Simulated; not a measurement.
# Ga2O5MoW, r2SCAN: a self-consistent calculation at fixed positions

Program: an electronic-structure code (development build), plane waves with its own PAW datasets. The cell is a crystal's, with a point defect. It was generated, and needn't be a real material.

## Input

Lengths are in Å, energies in eV and positions fractional. Keys for the starting density, mixing and convergence are left out.

```yaml
crystal:
  lattice:
    - [-0.027324, 3.650347, 3.672289]
    - [3.662318, 0.005961, 3.639005]
    - [3.65667, 3.611415, 0.011608]
  atoms:
    - { symbol: Ga, position: [0.263641, 0.258071, 0.24801] }
    - { symbol: Ga, position: [0.736655, 0.753047, 0.753534] }
    - { symbol: O, position: [0.251536, 0.763895, 0.236976] }
    - { symbol: O, position: [0.248391, 0.753057, 0.760262] }
    - { symbol: O, position: [0.735009, 0.259371, 0.749664] }
    - { symbol: O, position: [0.242024, 0.25763, 0.748222] }
    - { symbol: O, position: [0.753032, 0.748513, 0.256381] }
    - { symbol: Mo, position: [0.987071, 0.995288, 0.015201] }
    - { symbol: W, position: [0.511682, 0.50391, 0.480966] }
kpoints:
  mp_grid: { grid: [4, 4, 4], shift: [0.5, 0.5, 0.5] }
magnetization:
  spin_polarized: false
scf:
  occupations: { method: methfessel_paxton, width: 0.2125 }
  lower_state_search: "off"
hamiltonian:
  pseudopotentials: { kind: paw }
  xc: r2scan
basis:
  ecutwfc: 500
```

## Result

- Free energy: -25783.1268 eV per cell, -2864.7919 eV per atom (its zero depends on the PAW datasets)
- Energy extrapolated to zero smearing: -25783.1238 eV per cell
- Valence electrons: 84
- k-points at the start of the run: 32
- Spin: not polarised

Electrons near each atom are the smooth valence density's integral over a sphere (radii in Å: Ga 1.40, O 0.95, Mo 1.40, W 1.40). The spheres may overlap, only waves up to 11 Å⁻¹ are summed, and the values aren't ionic charges.

| Atom | Electrons |
|---|---|
| Ga 1 | 11.79 |
| Ga 2 | 11.77 |
| O 3 | 6.04 |
| O 4 | 5.90 |
| O 5 | 6.01 |
| O 6 | 5.93 |
| O 7 | 6.10 |
| Mo 8 | 14.69 |
| W 9 | 14.23 |

Long-wave Fourier components of the smooth valence density, as its integral over the cell times exp(-iG·r), in electrons:

| h k l | d, Å | Re | Im |
|---|---|---|---|
| 1 0 0 | 4.253 | -1.64 | -3.63 |
| 1 1 1 | 4.211 | 2.43 | 4.90 |
| 0 1 0 | 4.202 | -0.11 | 5.55 |
| 0 0 1 | 4.193 | 1.13 | 3.04 |
| 0 1 1 | 3.673 | 12.5 | 0.82 |
| 1 1 0 | 3.650 | 2.81 | 0.55 |
| 1 0 1 | 3.628 | 2.84 | -0.69 |
| 1 0 -1 | 2.596 | 24.9 | -0.52 |
| 1 -1 0 | 2.593 | 25.2 | -0.20 |
| 2 1 1 | 2.589 | 16.8 | -1.03 |
| 1 2 1 | 2.581 | 25.0 | -0.79 |
| 1 1 2 | 2.570 | 24.9 | -0.56 |
| 0 1 -1 | 2.557 | 16.7 | 0.59 |
| 1 -1 -1 | 2.223 | 1.12 | 4.97 |

This state isn't known to be the ground state.
